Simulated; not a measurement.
# Si2NdRu2TmInNi4, PBE: a self-consistent calculation at fixed positions

Program: an electronic-structure code (development build), plane waves with its own PAW datasets. The cell is a stack of two films. It was generated, and needn't be a real material.

## Input

Lengths are in Å, energies in eV and positions fractional. Keys for the starting density, mixing and convergence are left out.

```yaml
crystal:
  lattice:
    - [4.781828, 0.060019, -0.016434]
    - [2.45393, 4.885089, 0.042696]
    - [-0.029856, 0.088096, 8.341729]
  atoms:
    - { symbol: Si, position: [0.759458, 0.098776, 0.399237] }
    - { symbol: Si, position: [0.11587, 0.286467, 0.060295] }
    - { symbol: Nd, position: [0.44645, 0.709033, 0.240016] }
    - { symbol: Ru, position: [0.722882, 0.064348, 0.14697] }
    - { symbol: Ru, position: [0.170948, 0.246675, 0.334409] }
    - { symbol: Tm, position: [0.421511, 0.03323, 0.767684] }
    - { symbol: In, position: [0.772801, 0.409317, 0.866987] }
    - { symbol: Ni, position: [0.956763, 0.495142, 0.58407] }
    - { symbol: Ni, position: [0.962116, 0.989124, 0.600145] }
    - { symbol: Ni, position: [0.456672, 0.5198, 0.609902] }
    - { symbol: Ni, position: [0.101326, 0.654173, 0.828738] }
kpoints:
  mp_grid: { grid: [4, 4, 2], shift: [0.5, 0.0, 0.0] }
magnetization:
  spin_polarized: false
scf:
  occupations: { method: gaussian, width: 0.1088 }
  lower_state_search: "off"
hamiltonian:
  pseudopotentials: { kind: paw }
  xc: pbe
basis:
  ecutwfc: 420
```

## Result

- Free energy: -62225.3580 eV per cell, -5656.8507 eV per atom (its zero depends on the PAW datasets)
- Energy extrapolated to zero smearing: -62225.2266 eV per cell
- Valence electrons: 162
- k-points at the start of the run: 16
- Spin: not polarised

Electrons near each atom are the smooth valence density's integral over a sphere (radii in Å: Si 1.40, Nd 1.40, Ru 1.40, Tm 1.40, In 1.40, Ni 1.38). The spheres may overlap, only waves up to 11 Å⁻¹ are summed, and the values aren't ionic charges.

| Atom | Electrons |
|---|---|
| Si 1 | 4.57 |
| Si 2 | 3.81 |
| Nd 3 | 11.56 |
| Ru 4 | 15.24 |
| Ru 5 | 15.28 |
| Tm 6 | 20.97 |
| In 7 | 11.98 |
| Ni 8 | 17.71 |
| Ni 9 | 18.03 |
| Ni 10 | 17.70 |
| Ni 11 | 17.64 |

Long-wave Fourier components of the smooth valence density, as its integral over the cell times exp(-iG·r), in electrons:

| h k l | d, Å | Re | Im |
|---|---|---|---|
| 0 0 1 | 8.340 | -21.0 | 34.9 |
| 0 1 0 | 4.853 | -3.43 | -6.09 |
| 1 1 0 | 4.333 | -1.10 | 2.50 |
| 1 0 0 | 4.246 | 9.45 | -5.86 |
| 0 1 1 | 4.234 | -2.52 | -8.96 |
| 0 0 2 | 4.170 | -28.5 | -18.5 |
| 0 1 -1 | 4.157 | 22.0 | 15.1 |
| 1 1 1 | 3.849 | -11.6 | 5.31 |
| 1 1 -1 | 3.841 | 1.31 | 8.00 |
| 1 0 -1 | 3.808 | -17.8 | -0.04 |
| 1 0 1 | 3.760 | -5.32 | 13.6 |
| 0 1 2 | 3.196 | -13.2 | -8.60 |
| 0 1 -2 | 3.130 | -19.6 | 0.70 |
| 1 1 2 | 3.009 | 24.0 | -20.7 |

This state isn't known to be the ground state.
